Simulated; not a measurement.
# Ni4Nd4, PBEsol: a self-consistent calculation at fixed positions

Program: an electronic-structure code (development build), plane waves with its own PAW datasets. The cell is a known structure type with other elements put in, then strained and with its atoms displaced. It was generated, and needn't be a real material.

## Input

Lengths are in Å, energies in eV and positions fractional. Keys for the starting density, mixing and convergence are left out.

```yaml
crystal:
  lattice:
    - [6.957804, 0.147089, -0.049601]
    - [0.099434, 4.839654, 0.076846]
    - [-0.039932, 0.091516, 5.588216]
  atoms:
    - { symbol: Ni, position: [0.052001, 0.240717, 0.621576] }
    - { symbol: Ni, position: [0.446882, 0.735549, 0.140809] }
    - { symbol: Ni, position: [0.543717, 0.258819, 0.858221] }
    - { symbol: Ni, position: [0.943177, 0.763085, 0.359591] }
    - { symbol: Nd, position: [0.179949, 0.239969, 0.126465] }
    - { symbol: Nd, position: [0.31178, 0.735212, 0.647571] }
    - { symbol: Nd, position: [0.667345, 0.239359, 0.352497] }
    - { symbol: Nd, position: [0.817472, 0.743467, 0.851502] }
kpoints:
  mp_grid: { grid: [3, 4, 3], shift: [0.0, 0.5, 0.0] }
magnetization:
  spin_polarized: false
scf:
  occupations: { method: fermi_dirac }
  lower_state_search: "off"
hamiltonian:
  pseudopotentials: { kind: paw }
  xc: pbesol
basis:
  ecutwfc: 420
```

## Result

- Free energy: -52157.7100 eV per cell, -6519.7137 eV per atom (its zero depends on the PAW datasets)
- Energy extrapolated to zero smearing: -52156.4951 eV per cell
- Valence electrons: 128
- k-points at the start of the run: 18
- Spin: not polarised

Electrons near each atom are the smooth valence density's integral over a sphere (radii in Å: Ni 1.38, Nd 1.40). The spheres may overlap, only waves up to 11 Å⁻¹ are summed, and the values aren't ionic charges.

| Atom | Electrons |
|---|---|
| Ni 1 | 17.39 |
| Ni 2 | 17.40 |
| Ni 3 | 17.42 |
| Ni 4 | 17.39 |
| Nd 5 | 11.52 |
| Nd 6 | 11.52 |
| Nd 7 | 11.51 |
| Nd 8 | 11.52 |

Long-wave Fourier components of the smooth valence density, as the integral over the cell of the density times exp(-iG·r), in electrons:

| h k l | d, Å | Re | Im |
|---|---|---|---|
| 1 0 0 | 6.953 | -0.85 | -1.08 |
| 0 0 1 | 5.586 | -0.54 | -0.28 |
| 0 1 0 | 4.835 | -0.12 | -0.08 |
| 1 0 -1 | 4.387 | -29.9 | -0.77 |
| 1 0 1 | 4.322 | -27.9 | -1.17 |
| 1 1 0 | 4.050 | 2.96 | 1.88 |
| 1 -1 0 | 3.893 | 5.54 | -0.22 |
| 0 1 1 | 3.716 | 16.8 | -1.14 |
| 0 1 -1 | 3.598 | -22.0 | 2.10 |
| 2 0 0 | 3.476 | 26.9 | 0.69 |
| 1 1 1 | 3.308 | -4.78 | -1.28 |
| 1 1 -1 | 3.250 | -4.16 | 0.21 |
| 1 -1 -1 | 3.248 | 2.72 | -1.22 |
| 1 -1 1 | 3.143 | 5.70 | -1.73 |

This state isn't known to be the ground state. Spin polarisation was switched off, and a magnetic state may lie much lower.
